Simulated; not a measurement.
# Au2Br6, PBEsol: a self-consistent calculation at fixed positions

Program: an electronic-structure code (development build), plane waves with its own PAW datasets. The cell is disordered. It was generated, and needn't be a real material.

## Input

Lengths are in Å, energies in eV and positions fractional. Keys for the starting density, mixing and convergence are left out.

```yaml
crystal:
  lattice:
    - [6.644705, -1.485552, -0.963419]
    - [-0.899173, 6.0926, -0.337797]
    - [0.017757, -0.91695, 6.243015]
  atoms:
    - { symbol: Au, position: [0.084468, 0.299516, 0.308313] }
    - { symbol: Au, position: [0.5914, 0.429163, 0.506056] }
    - { symbol: Br, position: [0.151488, 0.924589, 0.859004] }
    - { symbol: Br, position: [0.956984, 0.381676, 0.833355] }
    - { symbol: Br, position: [0.428618, 0.464955, 0.966945] }
    - { symbol: Br, position: [0.889997, 0.728277, 0.220828] }
    - { symbol: Br, position: [0.622266, 0.010151, 0.007586] }
    - { symbol: Br, position: [0.354383, 0.864479, 0.444285] }
kpoints:
  mp_grid: { grid: [3, 3, 3], shift: [0.0, 0.0, 0.5] }
magnetization:
  spin_polarized: false
scf:
  occupations: { method: fermi_dirac }
  lower_state_search: "off"
hamiltonian:
  pseudopotentials: { kind: paw }
  xc: pbesol
basis:
  ecutwfc: 420
```

## Result

- Free energy: -42427.4547 eV per cell, -5303.4318 eV per atom (its zero depends on the PAW datasets)
- Energy extrapolated to zero smearing: -42427.2917 eV per cell
- Valence electrons: 80
- k-points at the start of the run: 14
- Spin: not polarised

Electrons near each atom are the smooth valence density's integral over a sphere (radii in Å: Au 1.40, Br 1.40). The spheres may overlap, only waves up to 11 Å⁻¹ are summed, and the values aren't ionic charges.

| Atom | Electrons |
|---|---|
| Au 1 | 17.43 |
| Au 2 | 17.43 |
| Br 3 | 5.78 |
| Br 4 | 5.79 |
| Br 5 | 5.77 |
| Br 6 | 5.79 |
| Br 7 | 5.79 |
| Br 8 | 5.80 |

Long-wave Fourier components of the smooth valence density, as its integral over the cell times exp(-iG·r), in electrons:

| h k l | d, Å | Re | Im |
|---|---|---|---|
| 1 0 0 | 6.335 | 0.84 | -1.88 |
| 0 0 1 | 6.074 | -9.51 | -12.3 |
| 0 1 0 | 5.600 | -15.8 | -15.8 |
| 1 -1 0 | 5.303 | 6.62 | -0.99 |
| 1 0 -1 | 4.866 | 11.4 | 8.19 |
| 0 1 -1 | 4.755 | 19.8 | 5.25 |
| 1 -1 1 | 4.164 | 6.53 | 3.67 |
| 1 0 1 | 4.022 | 4.01 | -11.5 |
| 1 -1 -1 | 3.845 | -16.1 | 13.3 |
| 0 1 1 | 3.682 | 6.04 | 9.56 |
| 1 1 0 | 3.579 | 3.03 | -11.5 |
| 1 1 -1 | 3.522 | -5.92 | -2.74 |
| 2 -1 0 | 3.351 | 6.11 | 16.8 |
| 2 0 0 | 3.167 | 14.4 | -17.8 |

This state isn't known to be the ground state.
